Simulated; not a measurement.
# Mg4As2O6Cl4, r2SCAN: a self-consistent calculation at fixed positions

Program: an electronic-structure code (development build), plane waves with its own PAW datasets. The cell is a known structure type with other elements put in, at an estimated volume. It was generated, and needn't be a real material.

## Input

Lengths are in Å, energies in eV and positions fractional. Keys for the starting density, mixing and convergence are left out.

```yaml
crystal:
  lattice:
    - [5.950159, 0.0, 0.0]
    - [0.0, 5.128648, 0.0]
    - [-0.103882, 0.0, 8.625717]
  atoms:
    - { symbol: Mg, position: [0.28878, 0.25, 0.44178] }
    - { symbol: Mg, position: [0.71122, 0.75, 0.55822] }
    - { symbol: Mg, position: [0.52952, 0.25, 0.8391] }
    - { symbol: Mg, position: [0.47048, 0.75, 0.1609] }
    - { symbol: As, position: [0.7734, 0.25, 0.3127] }
    - { symbol: As, position: [0.2266, 0.75, 0.6873] }
    - { symbol: O, position: [0.7415, 0.25, 0.121] }
    - { symbol: O, position: [0.2585, 0.75, 0.879] }
    - { symbol: O, position: [0.5955, 0.0144, 0.3519] }
    - { symbol: O, position: [0.4045, 0.5144, 0.6481] }
    - { symbol: O, position: [0.4045, 0.9856, 0.6481] }
    - { symbol: O, position: [0.5955, 0.4856, 0.3519] }
    - { symbol: Cl, position: [0.2403, 0.25, 0.0987] }
    - { symbol: Cl, position: [0.7597, 0.75, 0.9013] }
    - { symbol: Cl, position: [0.8862, 0.25, 0.6587] }
    - { symbol: Cl, position: [0.1138, 0.75, 0.3413] }
kpoints:
  mp_grid: { grid: [3, 4, 2], shift: [0.5, 0.5, 0.5] }
magnetization:
  spin_polarized: false
scf:
  occupations: { method: fermi_dirac }
  lower_state_search: "off"
hamiltonian:
  pseudopotentials: { kind: paw }
  xc: r2scan
basis:
  ecutwfc: 500
```

## Result

- Free energy: -25189.2450 eV per cell, -1574.3278 eV per atom (its zero depends on the PAW datasets)
- Energy extrapolated to zero smearing: -25189.1413 eV per cell
- Valence electrons: 134
- k-points at the start of the run: 6
- Spin: not polarised

Electrons near each atom are the smooth valence density's integral over a sphere (radii in Å: Mg 1.40, As 1.40, O 0.95, Cl 1.28). The spheres may overlap, only waves up to 11 Å⁻¹ are summed, and the values aren't ionic charges.

| Atom | Electrons |
|---|---|
| Mg 1 | 8.68 |
| Mg 2 | 8.68 |
| Mg 3 | 8.60 |
| Mg 4 | 8.60 |
| As 5 | 16.58 |
| As 6 | 16.58 |
| O 7 | 5.72 |
| O 8 | 5.72 |
| O 9 | 5.89 |
| O 10 | 5.89 |
| O 11 | 5.89 |
| O 12 | 5.89 |
| Cl 13 | 6.16 |
| Cl 14 | 6.16 |
| Cl 15 | 6.23 |
| Cl 16 | 6.23 |

Long-wave Fourier components of the smooth valence density, as its integral over the cell times exp(-iG·r), in electrons:

| h k l | d, Å | Re | Im |
|---|---|---|---|
| 0 0 1 | 8.626 | -20.1 | 0.00 |
| 1 0 0 | 5.950 | -27.0 | 0.00 |
| 1 0 -1 | 4.925 | -19.1 | 0.00 |
| 1 0 1 | 4.870 | 19.9 | 0.00 |
| 0 1 1 | 4.408 | -20.5 | 0.00 |
| 0 1 -1 | 4.408 | 20.5 | 0.00 |
| 0 0 2 | 4.313 | -18.1 | 0.00 |
| 1 1 0 | 3.885 | 18.3 | 0.00 |
| 1 -1 0 | 3.885 | -18.3 | 0.00 |
| 1 1 -1 | 3.553 | 10.6 | 0.00 |
| 1 -1 -1 | 3.553 | -10.6 | 0.00 |
| 1 1 1 | 3.532 | -4.21 | 0.00 |
| 1 -1 1 | 3.532 | 4.21 | 0.00 |
| 1 0 -2 | 3.512 | 15.5 | 0.00 |

This state isn't known to be the ground state.
